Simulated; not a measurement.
# Au2Sn2, r2SCAN: a self-consistent calculation at fixed positions

Program: an electronic-structure code (development build), plane waves with its own PAW datasets. The cell is a crystal's, with a point defect. It was generated, and needn't be a real material.

## Input

Lengths are in Å, energies in eV and positions fractional. Keys for the starting density, mixing and convergence are left out.

```yaml
crystal:
  lattice:
    - [4.300877, -0.023951, -0.001481]
    - [-2.171181, 3.750012, 0.01342]
    - [-0.001892, 0.018706, 5.557877]
  atoms:
    - { symbol: Au, position: [0.987278, 0.98689, 0.062777] }
    - { symbol: Sn, position: [0.025726, 0.952246, 0.509737] }
    - { symbol: Au, position: [0.341994, 0.674463, 0.247305] }
    - { symbol: Sn, position: [0.728144, 0.401483, 0.799688] }
kpoints:
  mp_grid: { grid: [5, 5, 3], shift: [0.0, 0.0, 0.5] }
magnetization:
  spin_polarized: false
scf:
  occupations: { method: gaussian, width: 0.2466 }
  lower_state_search: "off"
hamiltonian:
  pseudopotentials: { kind: paw }
  xc: r2scan
basis:
  ecutwfc: 500
```

## Result

- Free energy: -38403.0780 eV per cell, -9600.7695 eV per atom (its zero depends on the PAW datasets)
- Energy extrapolated to zero smearing: -38403.0566 eV per cell
- Valence electrons: 66
- k-points at the start of the run: 38
- Spin: not polarised

Electrons near each atom are the smooth valence density's integral over a sphere (radii in Å: Au 1.40, Sn 1.40). The spheres may overlap, only waves up to 11 Å⁻¹ are summed, and the values aren't ionic charges.

| Atom | Electrons |
|---|---|
| Au 1 | 18.12 |
| Sn 2 | 12.44 |
| Au 3 | 17.97 |
| Sn 4 | 12.30 |

Long-wave Fourier components of the smooth valence density, as its integral over the cell times exp(-iG·r), in electrons:

| h k l | d, Å | Re | Im |
|---|---|---|---|
| 0 0 1 | 5.558 | 7.32 | -10.9 |
| 1 -1 0 | 3.746 | 11.0 | -0.84 |
| 0 1 0 | 3.738 | 8.77 | 10.7 |
| 1 0 0 | 3.710 | 14.2 | -2.47 |
| 1 -1 -1 | 3.112 | -15.4 | 3.45 |
| 0 1 1 | 3.111 | 16.6 | -7.94 |
| 1 -1 1 | 3.101 | 20.1 | -0.26 |
| 0 1 -1 | 3.092 | -14.6 | 2.21 |
| 1 0 1 | 3.090 | -15.1 | 6.00 |
| 1 0 -1 | 3.082 | 19.8 | 3.20 |
| 0 0 2 | 2.779 | -1.86 | -4.62 |
| 0 1 2 | 2.237 | 22.4 | -11.7 |
| 1 -1 -2 | 2.236 | 14.7 | 2.51 |
| 1 -1 2 | 2.228 | 20.5 | -13.7 |

This state isn't known to be the ground state.
